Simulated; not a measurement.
# MnLa, PBE: a self-consistent calculation at fixed positions

Program: an electronic-structure code (development build), plane waves with its own PAW datasets. The cell is a known structure type with other elements put in, then strained and with its atoms displaced. It was generated, and needn't be a real material.

## Input

Lengths are in Å, energies in eV and positions fractional. Keys for the starting density, mixing and convergence are left out.

```yaml
crystal:
  lattice:
    - [3.593105, 0.014861, 0.016426]
    - [0.014861, 3.654028, 0.096392]
    - [0.016426, 0.096392, 3.660881]
  atoms:
    - { symbol: Mn, position: [0.02731, 0.012776, 0.045254] }
    - { symbol: La, position: [0.529077, 0.527953, 0.517204] }
kpoints:
  mp_grid: { grid: [5, 5, 5], shift: [0.0, 0.5, 0.5] }
magnetization:
  spin_polarized: false
scf:
  occupations: { method: fermi_dirac, width: 0.0894 }
  lower_state_search: "off"
hamiltonian:
  pseudopotentials: { kind: paw }
  xc: pbe
basis:
  ecutwfc: 420
```

## Result

- Free energy: -10147.3760 eV per cell, -5073.6880 eV per atom (its zero depends on the PAW datasets)
- Energy extrapolated to zero smearing: -10147.2902 eV per cell
- Valence electrons: 26
- k-points at the start of the run: 63
- Spin: not polarised

Electrons near each atom are the smooth valence density's integral over a sphere (radii in Å: Mn 1.40, La 1.40). The spheres may overlap, only waves up to 11 Å⁻¹ are summed, and the values aren't ionic charges.

| Atom | Electrons |
|---|---|
| Mn 1 | 14.22 |
| La 2 | 8.33 |

Long-wave Fourier components of the smooth valence density, as its integral over the cell times exp(-iG·r), in electrons:

| h k l | d, Å | Re | Im |
|---|---|---|---|
| 0 0 1 | 3.657 | 5.79 | -2.69 |
| 0 1 0 | 3.650 | 6.27 | 0.02 |
| 1 0 0 | 3.593 | 6.17 | -1.01 |
| 0 1 1 | 2.654 | 12.0 | -4.30 |
| 1 0 1 | 2.574 | 11.2 | -4.97 |
| 1 1 0 | 2.571 | 11.8 | -3.35 |
| 1 0 -1 | 2.552 | 12.1 | 0.84 |
| 1 -1 0 | 2.551 | 12.1 | -0.87 |
| 0 1 -1 | 2.518 | 11.8 | 1.68 |
| 1 1 1 | 2.147 | 5.23 | -3.26 |
| 1 -1 -1 | 2.123 | 5.99 | 1.34 |
| 1 -1 1 | 2.063 | 5.54 | -2.64 |
| 1 1 -1 | 2.062 | 6.11 | 0.65 |
| 0 0 2 | 1.829 | 6.60 | -3.84 |

This state isn't known to be the ground state.
